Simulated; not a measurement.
# Si2Co2Cl2, r2SCANh: a self-consistent calculation at fixed positions

Program: an electronic-structure code (development build), plane waves with its own PAW datasets. The cell is a known structure type with other elements put in, then strained and with its atoms displaced. It was generated, and needn't be a real material.

## Input

Lengths are in Å, energies in eV and positions fractional. Keys for the starting density, mixing and convergence are left out.

```yaml
crystal:
  lattice:
    - [4.074216, 0.023699, 0.022067]
    - [-2.016584, 3.591741, 0.027381]
    - [0.041332, 0.083084, 7.692234]
  atoms:
    - { symbol: Si, position: [0.353552, 0.647374, 0.762395] }
    - { symbol: Si, position: [0.669403, 0.326902, 0.251476] }
    - { symbol: Co, position: [0.405372, 0.686821, 0.211173] }
    - { symbol: Co, position: [0.656715, 0.28265, 0.775153] }
    - { symbol: Cl, position: [0.040711, 0.115705, 0.991907] }
    - { symbol: Cl, position: [0.982654, 0.989199, 0.523299] }
kpoints:
  mp_grid: { grid: [3, 3, 2], shift: [0, 0, 0] }
magnetization:
  spin_polarized: false
scf:
  occupations: { method: fermi_dirac }
hamiltonian:
  pseudopotentials: { kind: paw }
  xc: r2scanh
basis:
  ecutwfc: 500
```

## Result

The hybrid ran on the mesh above. Its free energy and density were then corrected to a 5×5×3 mesh, by adding the change that an r2SCAN run showed between the two meshes.

- Free energy: -13700.2577 eV per cell, -2283.3763 eV per atom (its zero depends on the PAW datasets)
- Valence electrons: 56
- k-points at the start of the run: 10
- Spin: not polarised

Electrons near each atom are the smooth valence density's integral over a sphere (radii in Å: Si 1.40, Co 1.39, Cl 1.28). The spheres may overlap, only waves up to 11 Å⁻¹ are summed, and the values aren't ionic charges.

| Atom | Electrons |
|---|---|
| Si 1 | 3.12 |
| Si 2 | 3.09 |
| Co 3 | 16.51 |
| Co 4 | 16.53 |
| Cl 5 | 6.17 |
| Cl 6 | 6.12 |

Long-wave Fourier components of the smooth valence density, as its integral over the cell times exp(-iG·r), in electrons:

| h k l | d, Å | Re | Im |
|---|---|---|---|
| 0 0 1 | 7.691 | 6.63 | 1.49 |
| 0 0 2 | 3.845 | -20.4 | -2.69 |
| 0 1 0 | 3.603 | -2.16 | -3.38 |
| 1 0 0 | 3.564 | -12.1 | 3.20 |
| 1 -1 0 | 3.529 | -5.35 | 5.89 |
| 0 1 1 | 3.290 | 19.8 | 0.99 |
| 1 0 1 | 3.258 | -19.9 | 2.52 |
| 0 1 -1 | 3.236 | -25.1 | -4.63 |
| 1 0 -1 | 3.209 | 11.9 | -5.44 |
| 1 -1 -1 | 3.209 | -21.9 | 8.74 |
| 1 -1 1 | 3.206 | 16.8 | -2.28 |
| 0 1 2 | 2.658 | 20.8 | 0.44 |
| 1 0 2 | 2.640 | 15.2 | -2.09 |
| 1 -1 -2 | 2.602 | 7.71 | 1.17 |

This state isn't known to be the ground state.
